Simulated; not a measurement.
# GeBaAg2Se4, PBE: a self-consistent calculation at fixed positions

Program: an electronic-structure code (development build), plane waves with its own PAW datasets. The cell is strained, with displaced atoms. It was generated, and needn't be a real material.

## Input

Lengths are in Å, energies in eV and positions fractional. Keys for the starting density, mixing and convergence are left out.

```yaml
crystal:
  lattice:
    - [-3.508821, 3.730511, 4.202354]
    - [3.50741, -3.672457, 4.150057]
    - [3.578452, 3.740122, -4.151264]
  atoms:
    - { symbol: Ge, position: [0.482831, 0.51057, 0.030671] }
    - { symbol: Ba, position: [0.990369, 0.999358, 0.981933] }
    - { symbol: Ag, position: [0.710225, 0.203916, 0.529515] }
    - { symbol: Ag, position: [0.291342, 0.769585, 0.455796] }
    - { symbol: Se, position: [0.846719, 0.840412, 0.369236] }
    - { symbol: Se, position: [0.472744, 0.446442, 0.613432] }
    - { symbol: Se, position: [0.119344, 0.548841, 0.006274] }
    - { symbol: Se, position: [0.537208, 0.1562, 0.015565] }
kpoints:
  mp_grid: { grid: [3, 4, 4], shift: [0.5, 0.0, 0.0] }
magnetization:
  spin_polarized: false
scf:
  occupations: { method: fermi_dirac }
  lower_state_search: "off"
hamiltonian:
  pseudopotentials: { kind: paw }
  xc: pbe
basis:
  ecutwfc: 420
```

## Result

- Free energy: -47307.0347 eV per cell, -5913.3793 eV per atom (its zero depends on the PAW datasets)
- Energy extrapolated to zero smearing: -47307.0301 eV per cell
- Valence electrons: 126
- k-points at the start of the run: 26
- Spin: not polarised

Electrons near each atom are the smooth valence density's integral over a sphere (radii in Å: Ge 1.40, Ba 1.40, Ag 1.40, Se 1.40). The spheres may overlap, only waves up to 11 Å⁻¹ are summed, and the values aren't ionic charges.

| Atom | Electrons |
|---|---|
| Ge 1 | 13.00 |
| Ba 2 | 7.30 |
| Ag 3 | 18.02 |
| Ag 4 | 18.02 |
| Se 5 | 15.06 |
| Se 6 | 15.01 |
| Se 7 | 15.16 |
| Se 8 | 14.99 |

Long-wave Fourier components of the smooth valence density, as the integral over the cell of the density times exp(-iG·r), in electrons:

| h k l | d, Å | Re | Im |
|---|---|---|---|
| 1 0 0 | 5.606 | -23.0 | 2.00 |
| 0 1 -1 | 5.530 | -30.8 | -0.27 |
| 1 0 -1 | 5.404 | 2.38 | -3.07 |
| 0 1 0 | 5.401 | -9.83 | 1.12 |
| 0 0 1 | 5.189 | -5.86 | -6.00 |
| 1 -1 0 | 5.093 | -9.39 | -1.04 |
| 1 1 -1 | 4.176 | -29.3 | 0.23 |
| 1 -1 1 | 3.735 | 6.30 | -1.52 |
| 1 -1 -1 | 3.542 | 3.77 | -1.62 |
| 1 1 0 | 3.268 | 33.7 | 39.5 |
| 2 0 -1 | 3.245 | 33.8 | -32.8 |
| 1 1 -2 | 3.239 | 23.3 | 36.7 |
| 0 2 -1 | 3.214 | 34.5 | -36.0 |
| 1 0 1 | 3.106 | 3.65 | -19.5 |

This state isn't known to be the ground state.
